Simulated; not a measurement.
# In4Gd2Se8, r2SCAN: a self-consistent calculation at fixed positions

Program: an electronic-structure code (development build), plane waves with its own PAW datasets. The cell is a known structure type with other elements put in, then strained and with its atoms displaced. It was generated, and needn't be a real material.

## Input

Lengths are in Å, energies in eV and positions fractional. Keys for the starting density, mixing and convergence are left out.

```yaml
crystal:
  lattice:
    - [3.135239, 5.490505, 0.027825]
    - [3.264451, -5.565446, -0.040173]
    - [0.021314, -0.068074, -10.806653]
  atoms:
    - { symbol: In, position: [0.243373, 0.732832, 0.960541] }
    - { symbol: In, position: [0.745528, 0.215344, 0.993676] }
    - { symbol: In, position: [0.781629, 0.253158, 0.512696] }
    - { symbol: In, position: [0.236156, 0.783791, 0.501701] }
    - { symbol: Gd, position: [0.456768, 0.499933, 0.743748] }
    - { symbol: Gd, position: [0.488331, 0.502618, 0.268785] }
    - { symbol: Se, position: [0.647679, 0.811021, 0.011804] }
    - { symbol: Se, position: [0.319278, 0.206942, 0.992178] }
    - { symbol: Se, position: [0.785635, 0.62101, 0.500536] }
    - { symbol: Se, position: [0.22835, 0.344892, 0.488414] }
    - { symbol: Se, position: [0.473269, 0.986866, 0.687329] }
    - { symbol: Se, position: [0.930057, 0.452249, 0.811002] }
    - { symbol: Se, position: [0.531847, 0.027816, 0.32036] }
    - { symbol: Se, position: [0.971007, 0.501625, 0.1661] }
kpoints:
  mp_grid: { grid: [4, 3, 2], shift: [0.0, 0.5, 0.0] }
magnetization:
  spin_polarized: false
scf:
  occupations: { method: fermi_dirac }
  lower_state_search: standard
hamiltonian:
  pseudopotentials: { kind: paw }
  xc: r2scan
basis:
  ecutwfc: 500
```

## Result

- Free energy: -84962.3928 eV per cell, -6068.7423 eV per atom (its zero depends on the PAW datasets)
- Energy extrapolated to zero smearing: -84962.3093 eV per cell
- Valence electrons: 216
- k-points at the start of the run: 14
- Spin: not polarised

Electrons near each atom are the smooth valence density's integral over a sphere (radii in Å: In 1.40, Gd 1.40, Se 1.40). The spheres may overlap, only waves up to 11 Å⁻¹ are summed, and the values aren't ionic charges.

| Atom | Electrons |
|---|---|
| In 1 | 11.54 |
| In 2 | 11.75 |
| In 3 | 11.65 |
| In 4 | 11.57 |
| Gd 5 | 15.79 |
| Gd 6 | 15.78 |
| Se 7 | 15.26 |
| Se 8 | 15.02 |
| Se 9 | 15.29 |
| Se 10 | 15.16 |
| Se 11 | 15.16 |
| Se 12 | 15.24 |
| Se 13 | 15.08 |
| Se 14 | 15.07 |

Long-wave Fourier components of the smooth valence density, as its integral over the cell times exp(-iG·r), in electrons:

| h k l | d, Å | Re | Im |
|---|---|---|---|
| 0 0 1 | 10.806 | -1.95 | 4.48 |
| 0 1 0 | 5.594 | -35.2 | -7.69 |
| 1 -1 0 | 5.527 | -33.1 | 1.41 |
| 1 0 0 | 5.482 | -36.2 | 2.00 |
| 0 0 2 | 5.403 | 32.0 | 5.95 |
| 0 1 1 | 4.987 | 5.25 | 0.69 |
| 0 1 -1 | 4.949 | 4.76 | 0.33 |
| 1 -1 -1 | 4.945 | -2.70 | 13.1 |
| 1 -1 1 | 4.896 | -2.70 | 1.07 |
| 1 0 -1 | 4.895 | -2.94 | 2.28 |
| 1 0 1 | 4.883 | 8.84 | 2.92 |
| 0 1 2 | 3.905 | 22.6 | -0.44 |
| 1 -1 -2 | 3.888 | 5.91 | -1.55 |
| 0 1 -2 | 3.868 | 12.9 | 0.20 |

This state isn't known to be the ground state.
